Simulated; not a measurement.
# Nb4Ir4Sn4, PBE with spin-orbit coupling: a self-consistent calculation at fixed positions

Program: an electronic-structure code (development build), plane waves with its own PAW datasets. The cell is a known structure type with other elements put in, then strained and with its atoms displaced. It was generated, and needn't be a real material.

## Input

Lengths are in Å, energies in eV and positions fractional. Keys for the starting density, mixing and convergence are left out.

```yaml
crystal:
  lattice:
    - [6.676883, -0.010709, 0.022004]
    - [-0.006457, 4.020925, -0.00424]
    - [0.025264, -0.008073, 7.686002]
  atoms:
    - { symbol: Nb, position: [0.975998, 0.235839, 0.649262] }
    - { symbol: Nb, position: [0.523391, 0.748748, 0.187462] }
    - { symbol: Nb, position: [0.471914, 0.268517, 0.827984] }
    - { symbol: Nb, position: [0.013869, 0.743548, 0.317278] }
    - { symbol: Ir, position: [0.352729, 0.209038, 0.434209] }
    - { symbol: Ir, position: [0.144338, 0.762874, 0.936253] }
    - { symbol: Ir, position: [0.861563, 0.210287, 0.070772] }
    - { symbol: Ir, position: [0.657055, 0.762512, 0.552755] }
    - { symbol: Sn, position: [0.737766, 0.227293, 0.382192] }
    - { symbol: Sn, position: [0.750204, 0.712401, 0.870263] }
    - { symbol: Sn, position: [0.224532, 0.250433, 0.12609] }
    - { symbol: Sn, position: [0.260325, 0.786853, 0.61048] }
kpoints:
  mp_grid: { grid: [3, 5, 3], shift: [0.5, 0.0, 0.5] }
magnetization:
  noncollinear: true
  spin_orbit: true
scf:
  occupations: { method: fermi_dirac }
hamiltonian:
  pseudopotentials: { kind: paw_fr }
  xc: pbe
basis:
  ecutwfc: 420
```

## Result

- Free energy: -90185.3520 eV per cell, -7515.4460 eV per atom (its zero depends on the PAW datasets)
- Energy extrapolated to zero smearing: -90185.2486 eV per cell
- Valence electrons: 176
- k-points at the start of the run: 23
- Spin: spinor wavefunctions, with every site's spin moment under 0.01 μB

Electrons near each atom are the smooth valence density's integral over a sphere (radii in Å: Nb 1.40, Ir 1.40, Sn 1.40). The spheres may overlap, only waves up to 11 Å⁻¹ are summed, and the values aren't ionic charges.

| Atom | Electrons |
|---|---|
| Nb 1 | 11.32 |
| Nb 2 | 11.23 |
| Nb 3 | 11.24 |
| Nb 4 | 11.34 |
| Ir 5 | 16.40 |
| Ir 6 | 16.15 |
| Ir 7 | 16.23 |
| Ir 8 | 16.34 |
| Sn 9 | 13.17 |
| Sn 10 | 12.82 |
| Sn 11 | 13.01 |
| Sn 12 | 13.05 |

Long-wave Fourier components of the smooth valence density, as the integral over the cell of the density times exp(-iG·r), in electrons:

| h k l | d, Å | Re | Im |
|---|---|---|---|
| 0 0 1 | 7.686 | -3.81 | -3.77 |
| 1 0 0 | 6.677 | 2.03 | 0.71 |
| 1 0 1 | 5.057 | 15.1 | -3.33 |
| 1 0 -1 | 5.024 | 14.7 | -0.37 |
| 0 1 0 | 4.021 | 9.01 | 0.34 |
| 0 0 2 | 3.843 | 17.1 | 0.16 |
| 0 1 -1 | 3.566 | 9.64 | 2.89 |
| 0 1 1 | 3.560 | -19.8 | -2.66 |
| 1 -1 0 | 3.449 | 2.82 | -1.70 |
| 1 1 0 | 3.440 | -0.33 | -3.87 |
| 1 0 2 | 3.340 | -4.99 | -6.36 |
| 2 0 0 | 3.338 | -18.0 | -1.01 |
| 1 0 -2 | 3.321 | 8.83 | 5.06 |
| 1 -1 1 | 3.153 | 5.15 | 2.44 |

This state isn't known to be the ground state.
